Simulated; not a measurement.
# Ag2As4Ce2, PBE: a self-consistent calculation at fixed positions

Program: an electronic-structure code (development build), plane waves with its own PAW datasets. The cell is strained, with displaced atoms. It was generated, and needn't be a real material.

## Input

Lengths are in Å, energies in eV and positions fractional. Keys for the starting density, mixing and convergence are left out.

```yaml
crystal:
  lattice:
    - [4.179741, -0.018473, -0.021187]
    - [-0.018473, 4.241134, 0.026223]
    - [-0.054691, 0.067692, 10.961891]
  atoms:
    - { symbol: Ag, position: [0.749122, 0.306991, 0.0208] }
    - { symbol: Ag, position: [0.223173, 0.753131, 0.004807] }
    - { symbol: As, position: [0.277385, 0.208063, 0.182278] }
    - { symbol: As, position: [0.783453, 0.744055, 0.817929] }
    - { symbol: Ce, position: [0.207233, 0.303073, 0.725621] }
    - { symbol: Ce, position: [0.750763, 0.822613, 0.279644] }
    - { symbol: As, position: [0.752298, 0.311437, 0.506637] }
    - { symbol: As, position: [0.239696, 0.754571, 0.498216] }
kpoints:
  mp_grid: { grid: [4, 4, 2], shift: [0.0, 0.0, 0.0] }
magnetization:
  spin_polarized: false
scf:
  occupations: { method: fermi_dirac }
  lower_state_search: "off"
hamiltonian:
  pseudopotentials: { kind: paw }
  xc: pbe
basis:
  ecutwfc: 420
```

## Result

- Free energy: -47762.0890 eV per cell, -5970.2611 eV per atom (its zero depends on the PAW datasets)
- Energy extrapolated to zero smearing: -47761.8615 eV per cell
- Valence electrons: 122
- k-points at the start of the run: 20
- Spin: not polarised

Electrons near each atom are the smooth valence density's integral over a sphere (radii in Å: Ag 1.40, As 1.40, Ce 1.40). The spheres may overlap, only waves up to 11 Å⁻¹ are summed, and the values aren't ionic charges.

| Atom | Electrons |
|---|---|
| Ag 1 | 18.02 |
| Ag 2 | 18.01 |
| As 3 | 14.11 |
| As 4 | 14.04 |
| Ce 5 | 9.28 |
| Ce 6 | 9.29 |
| As 7 | 13.88 |
| As 8 | 13.88 |

Long-wave Fourier components of the smooth valence density, as its integral over the cell times exp(-iG·r), in electrons:

| h k l | d, Å | Re | Im |
|---|---|---|---|
| 0 0 1 | 10.961 | 15.8 | -2.44 |
| 0 0 2 | 5.480 | 25.1 | -5.53 |
| 0 1 0 | 4.241 | -5.73 | 1.94 |
| 1 0 0 | 4.179 | 5.79 | 0.42 |
| 0 1 1 | 3.971 | -9.77 | -7.59 |
| 0 1 -1 | 3.939 | 9.92 | 8.01 |
| 1 0 -1 | 3.918 | 8.81 | -5.91 |
| 1 0 1 | 3.892 | -6.07 | 5.53 |
| 0 0 3 | 3.654 | -10.7 | -5.99 |
| 0 1 2 | 3.374 | -33.2 | 2.77 |
| 1 0 -2 | 3.339 | 17.0 | -2.79 |
| 0 1 -2 | 3.334 | 12.6 | 1.68 |
| 1 0 2 | 3.308 | -14.1 | 2.28 |
| 1 -1 0 | 2.990 | -17.0 | -13.6 |

This state isn't known to be the ground state.
